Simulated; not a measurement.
# TaNaBr3, r2SCANh: a self-consistent calculation at fixed positions

Program: an electronic-structure code (development build), plane waves with its own PAW datasets. The cell is a known structure type with other elements put in, then strained and with its atoms displaced. It was generated, and needn't be a real material.

## Input

Lengths are in Å, energies in eV and positions fractional. Keys for the starting density, mixing and convergence are left out.

```yaml
crystal:
  lattice:
    - [5.27969, -0.012445, -0.140574]
    - [-0.012445, 5.280715, 0.009932]
    - [-0.140574, 0.009932, 5.208884]
  atoms:
    - { symbol: Ta, position: [0.506233, 0.505498, 0.526575] }
    - { symbol: Na, position: [0.963468, 0.003106, 0.077036] }
    - { symbol: Br, position: [0.433298, 0.523955, 0.010543] }
    - { symbol: Br, position: [0.036961, 0.475285, 0.477697] }
    - { symbol: Br, position: [0.476452, 0.032159, 0.472936] }
kpoints:
  mp_grid: { grid: [2, 2, 2], shift: [0, 0, 0] }
magnetization:
  spin_polarized: false
scf:
  occupations: { method: gaussian, width: 0.086 }
hamiltonian:
  pseudopotentials: { kind: paw }
  xc: r2scanh
basis:
  ecutwfc: 500
```

## Result

The hybrid ran on the mesh above. Its free energy and density were then corrected to a 4×4×4 mesh, by adding the change that an r2SCAN run showed between the two meshes.

- Free energy: -19811.0611 eV per cell, -3962.2122 eV per atom (its zero depends on the PAW datasets)
- Valence electrons: 43
- k-points at the start of the run: 8
- Spin: not polarised

Electrons near each atom are the smooth valence density's integral over a sphere (radii in Å: Ta 1.40, Na 1.40, Br 1.40). The spheres may overlap, only waves up to 11 Å⁻¹ are summed, and the values aren't ionic charges.

| Atom | Electrons |
|---|---|
| Ta 1 | 11.17 |
| Na 2 | 8.05 |
| Br 3 | 6.22 |
| Br 4 | 6.24 |
| Br 5 | 6.23 |

Long-wave Fourier components of the smooth valence density, as its integral over the cell times exp(-iG·r), in electrons:

| h k l | d, Å | Re | Im |
|---|---|---|---|
| 0 1 0 | 5.281 | -7.68 | -0.89 |
| 1 0 0 | 5.274 | -7.47 | -1.99 |
| 0 0 1 | 5.203 | -8.20 | -3.92 |
| 1 0 -1 | 3.807 | 10.2 | 5.28 |
| 1 -1 0 | 3.740 | 10.9 | 3.97 |
| 1 1 0 | 3.723 | 10.9 | 2.46 |
| 0 1 1 | 3.713 | 10.0 | -2.95 |
| 0 1 -1 | 3.700 | 10.6 | 6.13 |
| 1 0 1 | 3.609 | 10.7 | -3.19 |
| 1 -1 -1 | 3.097 | 6.26 | 4.18 |
| 1 1 -1 | 3.080 | 7.06 | 3.24 |
| 1 -1 1 | 2.980 | 7.64 | 1.63 |
| 1 1 1 | 2.978 | 8.38 | 0.73 |
| 0 2 0 | 2.640 | 18.0 | -1.46 |

This state isn't known to be the ground state.
